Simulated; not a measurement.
# Pr3Sn, r2SCAN: a self-consistent calculation at fixed positions

Program: an electronic-structure code (development build), plane waves with its own PAW datasets. The cell is a known structure type with other elements put in, at an estimated volume. It was generated, and needn't be a real material.

## Input

Lengths are in Å, energies in eV and positions fractional. Keys for the starting density, mixing and convergence are left out.

```yaml
crystal:
  lattice:
    - [5.572763, 0.0, 0.0]
    - [0.0, 5.572763, 0.0]
    - [0.0, 0.0, 5.572763]
  atoms:
    - { symbol: Pr, position: [0.0, 0.5, 0.5] }
    - { symbol: Pr, position: [0.5, 0.0, 0.5] }
    - { symbol: Pr, position: [0.5, 0.5, 0.0] }
    - { symbol: Sn, position: [0.0, 0.0, 0.0] }
kpoints:
  mp_grid: { grid: [3, 3, 3], shift: [0.5, 0.5, 0.5] }
magnetization:
  spin_polarized: false
scf:
  occupations: { method: fermi_dirac }
  lower_state_search: standard
hamiltonian:
  pseudopotentials: { kind: paw }
  xc: r2scan
basis:
  ecutwfc: 500
```

## Result

- Free energy: -26880.4058 eV per cell, -6720.1014 eV per atom (its zero depends on the PAW datasets)
- Energy extrapolated to zero smearing: -26879.8872 eV per cell
- Valence electrons: 53
- k-points at the start of the run: 14 (the crystal's symmetry wasn't imposed)
- Spin: not polarised

Electrons near each atom are the smooth valence density's integral over a sphere (radii in Å: Pr 1.40, Sn 1.40). The spheres may overlap, only waves up to 11 Å⁻¹ are summed, and the values aren't ionic charges.

| Atom | Electrons |
|---|---|
| Pr 1 | 10.31 |
| Pr 2 | 10.31 |
| Pr 3 | 10.31 |
| Sn 4 | 12.06 |

Long-wave Fourier components of the smooth valence density, as its integral over the cell times exp(-iG·r), in electrons:

| h k l | d, Å | Re | Im |
|---|---|---|---|
| 0 0 1 | 5.573 | 1.96 | 0.00 |
| 0 1 0 | 5.573 | 1.96 | 0.00 |
| 1 0 0 | 5.573 | 1.96 | 0.00 |
| 0 1 1 | 3.941 | 2.55 | 0.00 |
| 0 1 -1 | 3.941 | 2.55 | 0.00 |
| 1 0 1 | 3.941 | 2.55 | 0.00 |
| 1 0 -1 | 3.941 | 2.55 | 0.00 |
| 1 1 0 | 3.941 | 2.55 | 0.00 |
| 1 -1 0 | 3.941 | 2.55 | 0.00 |
| 1 1 1 | 3.217 | 26.8 | 0.00 |
| 1 1 -1 | 3.217 | 26.8 | 0.00 |
| 1 -1 1 | 3.217 | 26.8 | 0.00 |
| 1 -1 -1 | 3.217 | 26.8 | 0.00 |
| 0 0 2 | 2.786 | 22.6 | 0.00 |

This state isn't known to be the ground state.
